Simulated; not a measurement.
# La2B4C4, r2SCAN with spin-orbit coupling: a self-consistent calculation at fixed positions

Program: an electronic-structure code (development build), plane waves with its own PAW datasets. The cell is strained, with displaced atoms. It was generated, and needn't be a real material.

## Input

Lengths are in Å, energies in eV and positions fractional. Keys for the starting density, mixing and convergence are left out.

```yaml
crystal:
  lattice:
    - [5.236848, -0.154296, 0.033118]
    - [-0.154296, 5.631463, 0.018967]
    - [0.02427, 0.013899, 3.874083]
  atoms:
    - { symbol: La, position: [0.997077, 0.001218, 0.011007] }
    - { symbol: La, position: [0.502799, 0.499155, 0.002593] }
    - { symbol: B, position: [0.361516, 0.859979, 0.503526] }
    - { symbol: B, position: [0.131956, 0.360844, 0.497258] }
    - { symbol: B, position: [0.633411, 0.137343, 0.509493] }
    - { symbol: B, position: [0.861576, 0.643037, 0.497231] }
    - { symbol: C, position: [0.162294, 0.663477, 0.497436] }
    - { symbol: C, position: [0.342441, 0.157398, 0.493937] }
    - { symbol: C, position: [0.835924, 0.336676, 0.501572] }
    - { symbol: C, position: [0.657897, 0.833996, 0.501774] }
kpoints:
  mp_grid: { grid: [4, 3, 5], shift: [0.0, 0.0, 0.0] }
magnetization:
  noncollinear: true
  spin_orbit: true
scf:
  occupations: { method: methfessel_paxton, width: 0.2425 }
hamiltonian:
  pseudopotentials: { kind: paw_fr }
  xc: r2scan
basis:
  ecutwfc: 500
```

## Result

- Free energy: -14138.6737 eV per cell, -1413.8674 eV per atom (its zero depends on the PAW datasets)
- Energy extrapolated to zero smearing: -14138.6747 eV per cell
- Valence electrons: 50
- k-points at the start of the run: 31
- Spin: spinor wavefunctions, with every site's spin moment under 0.01 μB

Electrons near each atom are the smooth valence density's integral over a sphere (radii in Å: La 1.40, B 1.15, C 1.06). The spheres may overlap, only waves up to 11 Å⁻¹ are summed, and the values aren't ionic charges.

| Atom | Electrons |
|---|---|
| La 1 | 8.31 |
| La 2 | 8.30 |
| B 3 | 3.84 |
| B 4 | 3.59 |
| B 5 | 3.82 |
| B 6 | 3.65 |
| C 7 | 4.32 |
| C 8 | 4.24 |
| C 9 | 4.31 |
| C 10 | 4.26 |

Long-wave Fourier components of the smooth valence density, as the integral over the cell of the density times exp(-iG·r), in electrons:

| h k l | d, Å | Re | Im |
|---|---|---|---|
| 0 1 0 | 5.624 | 0.11 | 0.06 |
| 1 0 0 | 5.230 | -0.17 | 0.31 |
| 1 -1 0 | 3.944 | 5.13 | -0.10 |
| 0 0 1 | 3.874 | -7.90 | -0.52 |
| 1 1 0 | 3.726 | 4.84 | -0.16 |
| 0 1 1 | 3.201 | -0.12 | -0.34 |
| 0 1 -1 | 3.179 | -0.09 | -0.03 |
| 1 0 1 | 3.132 | -0.06 | -0.20 |
| 1 0 -1 | 3.094 | 0.33 | 0.43 |
| 0 2 0 | 2.812 | 1.78 | -0.13 |
| 1 -1 1 | 2.770 | 11.4 | -0.31 |
| 1 -1 -1 | 2.757 | 11.5 | 0.51 |
| 1 1 1 | 2.704 | 10.8 | -0.06 |
| 1 1 -1 | 2.667 | 10.5 | 0.27 |

This state isn't known to be the ground state.
